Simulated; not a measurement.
# Pt2DySi2, PBEsol: a self-consistent calculation at fixed positions

Program: an electronic-structure code (development build), plane waves with its own PAW datasets. The cell matches entry 1525173 of the Crystallography Open Database, at 0.983 times its volume per atom.

## Input

Lengths are in Å, energies in eV and positions fractional. Keys for the starting density, mixing and convergence are left out.

```yaml
crystal:
  lattice:
    - [0.0, 4.128871, 0.0]
    - [4.128871, 0.0, 0.0]
    - [2.064436, 2.064436, -4.877677]
  atoms:
    - { symbol: Pt, position: [0.75, 0.25, 0.5] }
    - { symbol: Pt, position: [0.25, 0.75, 0.5] }
    - { symbol: Dy, position: [0.0, 0.0, 0.0] }
    - { symbol: Si, position: [0.375, 0.375, 0.25] }
    - { symbol: Si, position: [0.625, 0.625, 0.75] }
kpoints:
  mp_grid: { grid: [5, 5, 4], shift: [0.5, 0.5, 0.0] }
magnetization:
  spin_polarized: false
scf:
  occupations: { method: fermi_dirac }
  lower_state_search: "off"
hamiltonian:
  pseudopotentials: { kind: paw }
  xc: pbesol
basis:
  ecutwfc: 420
```

## Result

- Free energy: -36508.8066 eV per cell, -7301.7613 eV per atom (its zero depends on the PAW datasets)
- Energy extrapolated to zero smearing: -36508.3943 eV per cell
- Valence electrons: 64
- k-points at the start of the run: 33
- Spin: not polarised

Electrons near each atom are the smooth valence density's integral over a sphere (radii in Å: Pt 1.40, Dy 1.40, Si 1.40). The spheres may overlap, only waves up to 11 Å⁻¹ are summed, and the values aren't ionic charges.

| Atom | Electrons |
|---|---|
| Pt 1 | 17.36 |
| Pt 2 | 17.36 |
| Dy 3 | 17.91 |
| Si 4 | 3.98 |
| Si 5 | 3.98 |

Long-wave Fourier components of the smooth valence density, as its integral over the cell times exp(-iG·r), in electrons:

| h k l | d, Å | Re | Im |
|---|---|---|---|
| 0 0 1 | 4.878 | -13.0 | 0.00 |
| 0 1 1 | 3.802 | 12.1 | 0.00 |
| 1 0 1 | 3.802 | 12.1 | 0.00 |
| 0 1 0 | 3.802 | 12.1 | 0.00 |
| 1 0 0 | 3.802 | 12.1 | 0.00 |
| 1 1 1 | 2.920 | -6.83 | 0.00 |
| 1 -1 0 | 2.920 | -6.83 | 0.00 |
| 0 1 -1 | 2.555 | 12.0 | 0.00 |
| 1 0 -1 | 2.555 | 12.0 | 0.00 |
| 0 1 2 | 2.555 | 12.0 | 0.00 |
| 1 0 2 | 2.555 | 12.0 | 0.00 |
| 1 1 0 | 2.505 | 28.8 | 0.00 |
| 1 1 2 | 2.505 | 28.8 | 0.00 |
| 1 -1 1 | 2.505 | 28.8 | 0.00 |

This state isn't known to be the ground state.
